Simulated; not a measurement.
# Ru4Al4, r2SCAN: a self-consistent calculation at fixed positions

Program: an electronic-structure code (development build), plane waves with its own PAW datasets. The cell is strained, with displaced atoms. It was generated, and needn't be a real material.

## Input

Lengths are in Å, energies in eV and positions fractional. Keys for the starting density, mixing and convergence are left out.

```yaml
crystal:
  lattice:
    - [3.051596, 0.019631, -3.027676]
    - [0.082053, 6.014807, 0.042792]
    - [2.991321, 0.062422, 2.9674]
  atoms:
    - { symbol: Ru, position: [0.975131, 0.210198, 0.507798] }
    - { symbol: Ru, position: [0.922018, 0.803705, 0.475771] }
    - { symbol: Ru, position: [0.516246, 0.285928, 0.003982] }
    - { symbol: Ru, position: [0.462433, 0.747752, 0.971453] }
    - { symbol: Al, position: [0.972555, 0.009132, 0.012533] }
    - { symbol: Al, position: [0.031615, 0.530344, 0.999309] }
    - { symbol: Al, position: [0.54317, 0.998948, 0.513065] }
    - { symbol: Al, position: [0.518467, 0.482288, 0.483525] }
kpoints:
  mp_grid: { grid: [4, 3, 4], shift: [0.0, 0.5, 0.0] }
magnetization:
  spin_polarized: false
scf:
  occupations: { method: fermi_dirac }
  lower_state_search: "off"
hamiltonian:
  pseudopotentials: { kind: paw }
  xc: r2scan
basis:
  ecutwfc: 500
```

## Result

- Free energy: -25726.1359 eV per cell, -3215.7670 eV per atom (its zero depends on the PAW datasets)
- Energy extrapolated to zero smearing: -25726.0689 eV per cell
- Valence electrons: 76
- k-points at the start of the run: 26
- Spin: not polarised

Electrons near each atom are the smooth valence density's integral over a sphere (radii in Å: Ru 1.40, Al 1.40). The spheres may overlap, only waves up to 11 Å⁻¹ are summed, and the values aren't ionic charges.

| Atom | Electrons |
|---|---|
| Ru 1 | 15.57 |
| Ru 2 | 15.74 |
| Ru 3 | 15.42 |
| Ru 4 | 15.44 |
| Al 5 | 2.91 |
| Al 6 | 2.58 |
| Al 7 | 3.51 |
| Al 8 | 2.63 |

Long-wave Fourier components of the smooth valence density, as its integral over the cell times exp(-iG·r), in electrons:

| h k l | d, Å | Re | Im |
|---|---|---|---|
| 0 1 0 | 6.013 | 4.85 | 0.07 |
| 1 0 0 | 4.298 | -1.24 | 6.73 |
| 0 0 1 | 4.212 | -0.02 | 0.48 |
| 1 1 0 | 3.512 | 9.16 | 1.30 |
| 0 1 1 | 3.498 | -9.16 | 0.39 |
| 1 -1 0 | 3.482 | 8.08 | 3.65 |
| 0 1 -1 | 3.403 | -8.69 | 0.96 |
| 1 0 1 | 3.020 | -34.0 | -10.1 |
| 0 2 0 | 3.006 | -32.5 | 5.31 |
| 1 0 -1 | 2.997 | -35.9 | -5.31 |
| 1 1 1 | 2.729 | 6.38 | 0.04 |
| 1 -1 -1 | 2.698 | -4.93 | -1.68 |
| 1 -1 1 | 2.670 | -11.0 | -4.48 |
| 1 1 -1 | 2.667 | -0.59 | -1.15 |

This state isn't known to be the ground state.
